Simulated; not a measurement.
# H3AlGa4, a composed functional: a self-consistent calculation at fixed positions

Program: an electronic-structure code (development build), plane waves with its own PAW datasets. The cell is a known structure type with other elements put in, at an estimated volume. It was generated, and needn't be a real material.

## Input

Lengths are in Å, energies in eV and positions fractional. Keys for the starting density, mixing and convergence are left out.

```yaml
crystal:
  lattice:
    - [3.351498, 0.0, 0.0]
    - [0.0, 9.008557, 0.0]
    - [0.0, 0.0, 3.329005]
  atoms:
    - { symbol: H, position: [0.0, 0.312, 0.0] }
    - { symbol: H, position: [0.0, 0.688, 0.0] }
    - { symbol: Al, position: [0.5, 0.5, 0.5] }
    - { symbol: Ga, position: [0.5, 0.212, 0.5] }
    - { symbol: Ga, position: [0.5, 0.788, 0.5] }
    - { symbol: Ga, position: [0.0, 0.106, 0.5] }
    - { symbol: Ga, position: [0.0, 0.894, 0.5] }
    - { symbol: H, position: [0.5, 0.0, 0.0] }
kpoints:
  mp_grid: { grid: [5, 2, 5], shift: [0.5, 0.5, 0.5] }
magnetization:
  spin_polarized: false
scf:
  occupations: { method: cold, width: 0.0327 }
  lower_state_search: "off"
hamiltonian:
  pseudopotentials: { kind: paw }
  xc:
    exchange: { pbe: { weight: 1.0, kappa: 1.276, mu: 0.1934 } }
    correlation: pbe
basis:
  ecutwfc: 420
```

## Result

- Free energy: -15664.4391 eV per cell, -1958.0549 eV per atom (its zero depends on the PAW datasets)
- Energy extrapolated to zero smearing: -15664.4388 eV per cell
- Valence electrons: 58
- k-points at the start of the run: 9
- Spin: not polarised

Electrons near each atom are the smooth valence density's integral over a sphere (radii in Å: H 0.66, Al 1.40, Ga 1.40). The spheres may overlap, only waves up to 11 Å⁻¹ are summed, and the values aren't ionic charges.

| Atom | Electrons |
|---|---|
| H 1 | 0.51 |
| H 2 | 0.51 |
| Al 3 | 1.78 |
| Ga 4 | 13.01 |
| Ga 5 | 13.01 |
| Ga 6 | 13.66 |
| Ga 7 | 13.66 |
| H 8 | 0.52 |

Long-wave Fourier components of the smooth valence density, as its integral over the cell times exp(-iG·r), in electrons:

| h k l | d, Å | Re | Im |
|---|---|---|---|
| 0 1 0 | 9.009 | 23.0 | 0.00 |
| 0 2 0 | 4.504 | -13.1 | 0.00 |
| 1 0 0 | 3.352 | 0.07 | 0.00 |
| 0 0 1 | 3.329 | -37.1 | 0.00 |
| 1 1 0 | 3.141 | 9.59 | 0.00 |
| 1 -1 0 | 3.141 | 9.59 | 0.00 |
| 0 1 1 | 3.123 | -18.5 | 0.00 |
| 0 1 -1 | 3.123 | -18.5 | 0.00 |
| 0 3 0 | 3.003 | -17.8 | 0.00 |
| 1 2 0 | 2.689 | 17.3 | 0.00 |
| 1 -2 0 | 2.689 | 17.3 | 0.00 |
| 0 2 1 | 2.677 | 10.7 | 0.00 |
| 0 2 -1 | 2.677 | 10.7 | 0.00 |
| 1 0 1 | 2.362 | 0.60 | 0.00 |

This state isn't known to be the ground state.
